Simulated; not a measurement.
# Na6Al2Si4, r2SCAN: a self-consistent calculation at fixed positions

Program: an electronic-structure code (development build), plane waves with its own PAW datasets. The cell is a known structure type with other elements put in, at an estimated volume. It was generated, and needn't be a real material.

## Input

Lengths are in Å, energies in eV and positions fractional. Keys for the starting density, mixing and convergence are left out.

```yaml
crystal:
  lattice:
    - [0.0, 0.0, 6.086046]
    - [6.783082, 0.0, 0.0]
    - [3.391541, 6.60682, -3.043023]
  atoms:
    - { symbol: Na, position: [0.25, 0.5, 0.0] }
    - { symbol: Na, position: [0.75, 0.5, 0.0] }
    - { symbol: Al, position: [0.25, 0.0, 0.0] }
    - { symbol: Al, position: [0.75, 0.0, 0.0] }
    - { symbol: Si, position: [0.10055, 0.09575, 0.2011] }
    - { symbol: Si, position: [0.89945, 0.90425, 0.7989] }
    - { symbol: Si, position: [0.39945, 0.29685, 0.7989] }
    - { symbol: Si, position: [0.60055, 0.70315, 0.2011] }
    - { symbol: Na, position: [0.30794, 0.00409, 0.61588] }
    - { symbol: Na, position: [0.69206, 0.99591, 0.38412] }
    - { symbol: Na, position: [0.19206, 0.61997, 0.38412] }
    - { symbol: Na, position: [0.80794, 0.38003, 0.61588] }
kpoints:
  mp_grid: { grid: [3, 3, 3], shift: [0.0, 0.0, 0.5] }
magnetization:
  spin_polarized: false
scf:
  occupations: { method: cold, width: 0.0119 }
  lower_state_search: "off"
hamiltonian:
  pseudopotentials: { kind: paw }
  xc: r2scan
basis:
  ecutwfc: 500
```

## Result

- Free energy: -12567.0672 eV per cell, -1047.2556 eV per atom (its zero depends on the PAW datasets)
- Energy extrapolated to zero smearing: -12567.0673 eV per cell
- Valence electrons: 76
- k-points at the start of the run: 8
- Spin: not polarised

Electrons near each atom are the smooth valence density's integral over a sphere (radii in Å: Na 1.40, Al 1.40, Si 1.40). The spheres may overlap, only waves up to 11 Å⁻¹ are summed, and the values aren't ionic charges.

| Atom | Electrons |
|---|---|
| Na 1 | 8.38 |
| Na 2 | 8.38 |
| Al 3 | 2.38 |
| Al 4 | 2.38 |
| Si 5 | 3.28 |
| Si 6 | 3.28 |
| Si 7 | 3.28 |
| Si 8 | 3.28 |
| Na 9 | 8.29 |
| Na 10 | 8.29 |
| Na 11 | 8.29 |
| Na 12 | 8.29 |

Long-wave Fourier components of the smooth valence density, as its integral over the cell times exp(-iG·r), in electrons:

| h k l | d, Å | Re | Im |
|---|---|---|---|
| 0 0 1 | 6.607 | 0.12 | 0.00 |
| 0 1 0 | 6.034 | -4.51 | 0.00 |
| 0 1 1 | 6.034 | -4.51 | 0.00 |
| 1 1 1 | 3.736 | 11.0 | 0.00 |
| 1 1 -1 | 3.736 | -11.0 | 0.00 |
| 1 -1 0 | 3.736 | -11.0 | 0.00 |
| 1 -1 -2 | 3.736 | 11.0 | 0.00 |
| 0 1 2 | 3.694 | -22.9 | 0.00 |
| 0 1 -1 | 3.694 | -22.9 | 0.00 |
| 0 2 1 | 3.392 | -8.87 | 0.00 |
| 0 0 2 | 3.303 | 13.9 | 0.00 |
| 2 0 -1 | 3.043 | 16.9 | 0.00 |
| 0 2 0 | 3.017 | 27.4 | 0.00 |
| 0 2 2 | 3.017 | 27.4 | 0.00 |

This state isn't known to be the ground state.
